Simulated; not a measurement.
# K2Gd2Cu2Se6, r2SCAN: a self-consistent calculation at fixed positions

Program: an electronic-structure code (development build), plane waves with its own PAW datasets. The cell is a known structure type with other elements put in, then strained and with its atoms displaced. It was generated, and needn't be a real material.

## Input

Lengths are in Å, energies in eV and positions fractional. Keys for the starting density, mixing and convergence are left out.

```yaml
crystal:
  lattice:
    - [4.265, 0.077954, 0.029877]
    - [2.003068, -6.858646, -0.002397]
    - [-0.076189, -0.026625, -10.709414]
  atoms:
    - { symbol: K, position: [0.730882, 0.487508, 0.746576] }
    - { symbol: K, position: [0.247845, 0.499667, 0.253615] }
    - { symbol: Gd, position: [0.991264, 0.002989, 0.99866] }
    - { symbol: Gd, position: [0.994821, 0.999731, 0.496088] }
    - { symbol: Cu, position: [0.491722, 0.051122, 0.745618] }
    - { symbol: Cu, position: [0.512383, 0.940102, 0.245043] }
    - { symbol: Se, position: [0.352186, 0.272183, 0.935341] }
    - { symbol: Se, position: [0.641869, 0.72121, 0.430832] }
    - { symbol: Se, position: [0.637913, 0.72694, 0.063897] }
    - { symbol: Se, position: [0.365706, 0.268729, 0.56147] }
    - { symbol: Se, position: [0.07253, 0.866916, 0.758196] }
    - { symbol: Se, position: [0.9259, 0.134121, 0.244819] }
kpoints:
  mp_grid: { grid: [5, 3, 2], shift: [0.5, 0.5, 0.0] }
magnetization:
  spin_polarized: false
scf:
  occupations: { method: fermi_dirac }
  lower_state_search: standard
hamiltonian:
  pseudopotentials: { kind: paw }
  xc: r2scan
total_charge: -2
basis:
  ecutwfc: 500
```

## Result

- Free energy: -67892.8604 eV per cell, -5657.7384 eV per atom (its zero depends on the PAW datasets)
- Energy extrapolated to zero smearing: -67892.6849 eV per cell
- Valence electrons: 190
- k-points at the start of the run: 16
- Spin: not polarised

Electrons near each atom are the smooth valence density's integral over a sphere (radii in Å: K 1.40, Gd 1.40, Cu 1.40, Se 1.40). The spheres may overlap, only waves up to 11 Å⁻¹ are summed, and the values aren't ionic charges.

| Atom | Electrons |
|---|---|
| K 1 | 7.85 |
| K 2 | 7.86 |
| Gd 3 | 15.86 |
| Gd 4 | 15.80 |
| Cu 5 | 18.59 |
| Cu 6 | 18.60 |
| Se 7 | 15.17 |
| Se 8 | 15.18 |
| Se 9 | 15.17 |
| Se 10 | 15.19 |
| Se 11 | 15.26 |
| Se 12 | 15.26 |

Long-wave Fourier components of the smooth valence density, as its integral over the cell times exp(-iG·r), in electrons:

| h k l | d, Å | Re | Im |
|---|---|---|---|
| 0 0 1 | 10.709 | 1.10 | -0.91 |
| 0 1 0 | 6.894 | 60.9 | -0.18 |
| 0 1 1 | 5.809 | 15.1 | 1.32 |
| 0 1 -1 | 5.785 | -12.4 | 0.01 |
| 0 0 2 | 5.354 | -8.75 | 0.52 |
| 0 1 2 | 4.238 | -15.9 | -2.69 |
| 0 1 -2 | 4.219 | -12.5 | -0.07 |
| 1 0 0 | 4.115 | -17.0 | 1.53 |
| 1 1 0 | 4.030 | -15.0 | -0.11 |
| 1 0 -1 | 3.861 | -15.2 | 0.25 |
| 1 0 1 | 3.823 | 18.0 | -0.98 |
| 1 1 -1 | 3.787 | 21.2 | -1.71 |
| 1 1 1 | 3.757 | -20.7 | 0.17 |
| 0 0 3 | 3.570 | -1.95 | -1.03 |

This state isn't known to be the ground state.
